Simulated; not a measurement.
# Ge4Nd4Sn2, a composed functional: a self-consistent calculation at fixed positions

Program: an electronic-structure code (development build), plane waves with its own PAW datasets. The cell is a known structure type with other elements put in, then strained and with its atoms displaced. It was generated, and needn't be a real material.

## Input

Lengths are in Å, energies in eV and positions fractional. Keys for the starting density, mixing and convergence are left out.

```yaml
crystal:
  lattice:
    - [7.210353, 0.284661, 0.04245]
    - [0.284661, 7.449045, 0.102704]
    - [0.024492, 0.059256, 4.394828]
  atoms:
    - { symbol: Ge, position: [0.379547, 0.88667, 0.013625] }
    - { symbol: Ge, position: [0.125479, 0.349776, 0.975291] }
    - { symbol: Ge, position: [0.612364, 0.144639, 0.014553] }
    - { symbol: Ge, position: [0.854233, 0.584492, 0.014277] }
    - { symbol: Nd, position: [0.192594, 0.6636, 0.500431] }
    - { symbol: Nd, position: [0.293841, 0.179438, 0.491002] }
    - { symbol: Nd, position: [0.815961, 0.336532, 0.528257] }
    - { symbol: Nd, position: [0.678907, 0.817902, 0.489445] }
    - { symbol: Sn, position: [0.98208, 0.985874, 0.008622] }
    - { symbol: Sn, position: [0.53056, 0.531693, 0.005832] }
kpoints:
  mp_grid: { grid: [3, 3, 4], shift: [0.5, 0.0, 0.5] }
magnetization:
  spin_polarized: false
scf:
  occupations: { method: methfessel_paxton, width: 0.0684 }
  lower_state_search: "off"
hamiltonian:
  pseudopotentials: { kind: paw }
  xc: { exchange: { rpbe: 0.48, pbe: 0.52 }, correlation: pbesol }
basis:
  ecutwfc: 420
```

## Result

- Free energy: -58677.6991 eV per cell, -5867.7699 eV per atom (its zero depends on the PAW datasets)
- Energy extrapolated to zero smearing: -58677.6933 eV per cell
- Valence electrons: 140
- k-points at the start of the run: 18
- Spin: not polarised

Electrons near each atom are the smooth valence density's integral over a sphere (radii in Å: Ge 1.40, Nd 1.40, Sn 1.40). The spheres may overlap, only waves up to 11 Å⁻¹ are summed, and the values aren't ionic charges.

| Atom | Electrons |
|---|---|
| Ge 1 | 13.05 |
| Ge 2 | 13.14 |
| Ge 3 | 13.01 |
| Ge 4 | 13.29 |
| Nd 5 | 11.52 |
| Nd 6 | 11.66 |
| Nd 7 | 11.64 |
| Nd 8 | 11.61 |
| Sn 9 | 12.26 |
| Sn 10 | 12.46 |

Long-wave Fourier components of the smooth valence density, as its integral over the cell times exp(-iG·r), in electrons:

| h k l | d, Å | Re | Im |
|---|---|---|---|
| 0 1 0 | 7.430 | -3.15 | -2.04 |
| 1 0 0 | 7.194 | -1.48 | 3.45 |
| 1 1 0 | 5.380 | -10.8 | -11.0 |
| 1 -1 0 | 4.979 | -6.90 | -1.04 |
| 0 0 1 | 4.393 | 29.3 | -1.71 |
| 0 1 1 | 3.827 | 4.15 | -5.00 |
| 1 0 1 | 3.766 | -1.44 | 7.09 |
| 0 1 -1 | 3.738 | -2.24 | 0.76 |
| 1 0 -1 | 3.733 | -3.03 | 1.41 |
| 0 2 0 | 3.715 | 0.81 | -1.11 |
| 2 0 0 | 3.597 | -5.95 | -3.08 |
| 1 1 1 | 3.448 | 4.04 | -5.18 |
| 1 2 0 | 3.410 | 8.30 | 12.7 |
| 1 1 -1 | 3.360 | 1.89 | -5.65 |

This state isn't known to be the ground state.
